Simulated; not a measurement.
# Au4Hf2, r2SCAN with spin-orbit coupling: a self-consistent calculation at fixed positions

Program: an electronic-structure code (development build), plane waves with its own PAW datasets. The cell is a known structure type with other elements put in, at an estimated volume. It was generated, and needn't be a real material.

## Input

Lengths are in Å, energies in eV and positions fractional. Keys for the starting density, mixing and convergence are left out.

```yaml
crystal:
  lattice:
    - [0.0, 3.891593, 3.891593]
    - [3.891593, 0.0, 3.891593]
    - [3.891593, 3.891593, 0.0]
  atoms:
    - { symbol: Au, position: [0.625, 0.625, 0.625] }
    - { symbol: Au, position: [0.125, 0.625, 0.625] }
    - { symbol: Au, position: [0.625, 0.625, 0.125] }
    - { symbol: Au, position: [0.625, 0.125, 0.625] }
    - { symbol: Hf, position: [0.0, 0.0, 0.0] }
    - { symbol: Hf, position: [0.25, 0.25, 0.25] }
kpoints:
  mp_grid: { grid: [4, 4, 4], shift: [0.0, 0.0, 0.0] }
magnetization:
  noncollinear: true
  spin_orbit: true
scf:
  occupations: { method: fermi_dirac }
hamiltonian:
  pseudopotentials: { kind: paw_fr }
  xc: r2scan
basis:
  ecutwfc: 500
```

## Result

- Free energy: -83969.7264 eV per cell, -13994.9544 eV per atom (its zero depends on the PAW datasets)
- Energy extrapolated to zero smearing: -83969.5734 eV per cell
- Valence electrons: 128
- k-points at the start of the run: 8
- Spin: spinor wavefunctions, with every site's spin moment under 0.01 μB

Electrons near each atom are the smooth valence density's integral over a sphere (radii in Å: Au 1.40, Hf 1.40). The spheres may overlap, only waves up to 11 Å⁻¹ are summed, and the values aren't ionic charges.

| Atom | Electrons |
|---|---|
| Au 1 | 17.99 |
| Au 2 | 17.99 |
| Au 3 | 17.99 |
| Au 4 | 17.99 |
| Hf 5 | 23.62 |
| Hf 6 | 23.62 |

Long-wave Fourier components of the smooth valence density, as its integral over the cell times exp(-iG·r), in electrons:

| h k l | d, Å | Re | Im |
|---|---|---|---|
| 0 0 1 | 4.494 | -0.26 | 0.26 |
| 0 1 0 | 4.494 | -0.26 | 0.26 |
| 1 0 0 | 4.494 | -0.26 | 0.26 |
| 1 1 1 | 4.494 | -0.26 | -0.26 |
| 0 1 -1 | 2.752 | 32.4 | 0.00 |
| 1 0 -1 | 2.752 | 32.4 | 0.00 |
| 1 1 2 | 2.752 | 32.4 | 0.00 |
| 1 2 1 | 2.752 | 32.4 | 0.00 |
| 1 -1 0 | 2.752 | 32.4 | 0.00 |
| 2 1 1 | 2.752 | 32.4 | 0.00 |
| 0 1 2 | 2.347 | 26.9 | 26.9 |
| 0 2 1 | 2.347 | 26.9 | 26.9 |
| 1 0 2 | 2.347 | 26.9 | 26.9 |
| 1 1 -1 | 2.347 | 26.9 | -26.9 |

A later search on this cell and these settings reached a lower state, so the state above isn't the ground state.
